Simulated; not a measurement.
# Sn2Ce2Si2, r2SCAN: a self-consistent calculation at fixed positions

Program: an electronic-structure code (development build), plane waves with its own PAW datasets. The cell is a known structure type with other elements put in, then strained and with its atoms displaced. It was generated, and needn't be a real material.

## Input

Lengths are in Å, energies in eV and positions fractional. Keys for the starting density, mixing and convergence are left out.

```yaml
crystal:
  lattice:
    - [0.004963, 4.450984, 0.064868]
    - [4.381756, 0.004963, -0.015826]
    - [2.222432, 2.108809, -8.017904]
  atoms:
    - { symbol: Sn, position: [0.541889, 0.938761, 0.026034] }
    - { symbol: Sn, position: [0.024814, 0.513874, 0.986976] }
    - { symbol: Ce, position: [0.321973, 0.361096, 0.340122] }
    - { symbol: Ce, position: [0.648129, 0.635167, 0.666745] }
    - { symbol: Si, position: [0.1364, 0.13831, 0.737083] }
    - { symbol: Si, position: [0.852308, 0.824221, 0.26849] }
kpoints:
  mp_grid: { grid: [4, 4, 3], shift: [0.5, 0.5, 0.5] }
magnetization:
  spin_polarized: false
scf:
  occupations: { method: fermi_dirac }
  lower_state_search: standard
hamiltonian:
  pseudopotentials: { kind: paw }
  xc: r2scan
basis:
  ecutwfc: 500
```

## Result

- Free energy: -26536.1403 eV per cell, -4422.6901 eV per atom (its zero depends on the PAW datasets)
- Energy extrapolated to zero smearing: -26535.9481 eV per cell
- Valence electrons: 60
- k-points at the start of the run: 24
- Spin: not polarised

Electrons near each atom are the smooth valence density's integral over a sphere (radii in Å: Sn 1.40, Ce 1.40, Si 1.40). The spheres may overlap, only waves up to 11 Å⁻¹ are summed, and the values aren't ionic charges.

| Atom | Electrons |
|---|---|
| Sn 1 | 12.31 |
| Sn 2 | 12.27 |
| Ce 3 | 9.27 |
| Ce 4 | 9.24 |
| Si 5 | 3.15 |
| Si 6 | 3.22 |

Long-wave Fourier components of the smooth valence density, as its integral over the cell times exp(-iG·r), in electrons:

| h k l | d, Å | Re | Im |
|---|---|---|---|
| 0 0 1 | 8.040 | 14.0 | -0.80 |
| 1 0 0 | 4.321 | -4.47 | 0.46 |
| 1 0 1 | 4.256 | -2.57 | 3.06 |
| 0 1 1 | 4.235 | -1.25 | 2.72 |
| 0 1 0 | 4.220 | -7.61 | 4.93 |
| 0 0 2 | 4.020 | 9.22 | -1.19 |
| 1 0 -1 | 3.474 | 8.27 | -0.08 |
| 0 1 2 | 3.405 | 8.53 | -0.72 |
| 0 1 -1 | 3.380 | 6.77 | 6.12 |
| 1 0 2 | 3.375 | 9.92 | 5.58 |
| 1 1 1 | 3.126 | -5.23 | 2.82 |
| 1 -1 0 | 3.118 | -3.43 | 6.27 |
| 1 -1 -1 | 2.933 | -20.6 | 4.36 |
| 1 1 0 | 2.929 | -18.9 | 0.56 |

This state isn't known to be the ground state.
